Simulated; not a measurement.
# Co8Tm2B2, r2SCAN: a self-consistent calculation at fixed positions

Program: an electronic-structure code (development build), plane waves with its own PAW datasets. The cell is a known structure type with other elements put in, at an estimated volume. It was generated, and needn't be a real material.

## Input

Lengths are in Å, energies in eV and positions fractional. Keys for the starting density, mixing and convergence are left out.

```yaml
crystal:
  lattice:
    - [4.94128, 0.0, 0.0]
    - [-2.47064, 4.279278, 0.0]
    - [0.0, 0.0, 6.890893]
  atoms:
    - { symbol: Co, position: [0.3333, 0.6667, 0.0] }
    - { symbol: Co, position: [0.6666, 0.3333, 0.0] }
    - { symbol: Tm, position: [0.0, 0.0, 0.0] }
    - { symbol: Co, position: [0.5, 0.0, 0.287] }
    - { symbol: Co, position: [0.5, 0.5, 0.287] }
    - { symbol: Co, position: [0.0, 0.5, 0.287] }
    - { symbol: Co, position: [0.0, 0.5, 0.713] }
    - { symbol: Co, position: [0.5, 0.5, 0.713] }
    - { symbol: Co, position: [0.5, 0.0, 0.713] }
    - { symbol: B, position: [0.3333, 0.6667, 0.5] }
    - { symbol: B, position: [0.6666, 0.3333, 0.5] }
    - { symbol: Tm, position: [0.0, 0.0, 0.5] }
kpoints:
  mp_grid: { grid: [4, 4, 3], shift: [0.0, 0.0, 0.0] }
magnetization:
  spin_polarized: false
scf:
  occupations: { method: fermi_dirac }
  lower_state_search: standard
hamiltonian:
  pseudopotentials: { kind: paw }
  xc: r2scan
basis:
  ecutwfc: 500
```

## Result

- Free energy: -67209.4574 eV per cell, -5600.7881 eV per atom (its zero depends on the PAW datasets)
- Energy extrapolated to zero smearing: -67208.8839 eV per cell
- Valence electrons: 188
- k-points at the start of the run: 26 (the crystal's symmetry wasn't imposed)
- Spin: not polarised

Electrons near each atom are the smooth valence density's integral over a sphere (radii in Å: Co 1.39, Tm 1.40, B 1.15). The spheres may overlap, only waves up to 11 Å⁻¹ are summed, and the values aren't ionic charges.

| Atom | Electrons |
|---|---|
| Co 1 | 16.84 |
| Co 2 | 16.84 |
| Tm 3 | 20.91 |
| Co 4 | 17.25 |
| Co 5 | 17.24 |
| Co 6 | 17.24 |
| Co 7 | 17.24 |
| Co 8 | 17.24 |
| Co 9 | 17.25 |
| B 10 | 3.19 |
| B 11 | 3.19 |
| Tm 12 | 20.95 |

Long-wave Fourier components of the smooth valence density, as its integral over the cell times exp(-iG·r), in electrons:

| h k l | d, Å | Re | Im |
|---|---|---|---|
| 0 0 1 | 6.891 | 4.66 | 0.00 |
| 0 1 0 | 4.279 | -8.44 | 0.00 |
| 1 0 0 | 4.279 | -8.45 | -0.01 |
| 1 -1 0 | 4.279 | -8.45 | -0.01 |
| 0 1 1 | 3.635 | -5.64 | 0.00 |
| 0 1 -1 | 3.635 | -5.64 | 0.00 |
| 1 0 1 | 3.635 | -5.65 | 0.00 |
| 1 0 -1 | 3.635 | -5.65 | 0.00 |
| 1 -1 1 | 3.635 | -5.65 | 0.00 |
| 1 -1 -1 | 3.635 | -5.65 | 0.00 |
| 0 0 2 | 3.445 | -7.97 | 0.00 |
| 0 1 2 | 2.684 | 37.6 | 0.00 |
| 0 1 -2 | 2.684 | 37.6 | 0.00 |
| 1 0 2 | 2.684 | 37.6 | 0.00 |

This state isn't known to be the ground state.
